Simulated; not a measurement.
# Nd2O3, PBE: a self-consistent calculation at fixed positions

Program: an electronic-structure code (development build), plane waves with its own PAW datasets. The cell matches entry 1010281 of the Crystallography Open Database, at 0.981 times its volume per atom.

## Input

Lengths are in Å, energies in eV and positions fractional. Keys for the starting density, mixing and convergence are left out.

```yaml
crystal:
  lattice:
    - [3.815106, 0.0, 0.0]
    - [-1.907553, 3.303981, 0.0]
    - [0.0, 0.0, 5.971039]
  atoms:
    - { symbol: Nd, position: [0.3333, 0.6667, 0.25] }
    - { symbol: Nd, position: [0.6667, 0.3333, 0.75] }
    - { symbol: O, position: [0.25, 0.25, 0.0] }
    - { symbol: O, position: [0.75, 0.0, 0.0] }
    - { symbol: O, position: [0.0, 0.75, 0.0] }
kpoints:
  mp_grid: { grid: [5, 5, 3], shift: [0.0, 0.0, 0.0] }
magnetization:
  spin_polarized: false
scf:
  occupations: { method: fermi_dirac }
  lower_state_search: "off"
hamiltonian:
  pseudopotentials: { kind: paw }
  xc: pbe
basis:
  ecutwfc: 420
```

## Result

- Free energy: -16356.0491 eV per cell, -3271.2098 eV per atom (its zero depends on the PAW datasets)
- Energy extrapolated to zero smearing: -16355.6365 eV per cell
- Valence electrons: 46
- k-points at the start of the run: 24
- Spin: not polarised

Electrons near each atom are the smooth valence density's integral over a sphere (radii in Å: Nd 1.40, O 0.95). The spheres may overlap, only waves up to 11 Å⁻¹ are summed, and the values aren't ionic charges.

| Atom | Electrons |
|---|---|
| Nd 1 | 12.03 |
| Nd 2 | 12.03 |
| O 3 | 5.83 |
| O 4 | 5.83 |
| O 5 | 5.83 |

Long-wave Fourier components of the smooth valence density, as the integral over the cell of the density times exp(-iG·r), in electrons:

| h k l | d, Å | Re | Im |
|---|---|---|---|
| 0 0 1 | 5.971 | 16.7 | 0.00 |
| 0 1 0 | 3.304 | -2.83 | 0.00 |
| 1 0 0 | 3.304 | -2.83 | 0.00 |
| 1 -1 0 | 3.304 | -2.83 | 0.00 |
| 0 0 2 | 2.986 | 0.25 | 0.00 |
| 0 1 1 | 2.891 | 15.0 | 0.00 |
| 0 1 -1 | 2.891 | -6.82 | 0.00 |
| 1 0 1 | 2.891 | -6.82 | 0.00 |
| 1 0 -1 | 2.891 | 15.0 | 0.00 |
| 1 -1 1 | 2.891 | 15.0 | 0.00 |
| 1 -1 -1 | 2.891 | -6.81 | 0.00 |
| 0 1 2 | 2.215 | 7.27 | 0.00 |
| 0 1 -2 | 2.215 | 7.35 | 0.00 |
| 1 0 2 | 2.215 | 7.35 | 0.00 |

This state isn't known to be the ground state. Spin polarisation was switched off, and a magnetic state may lie much lower.
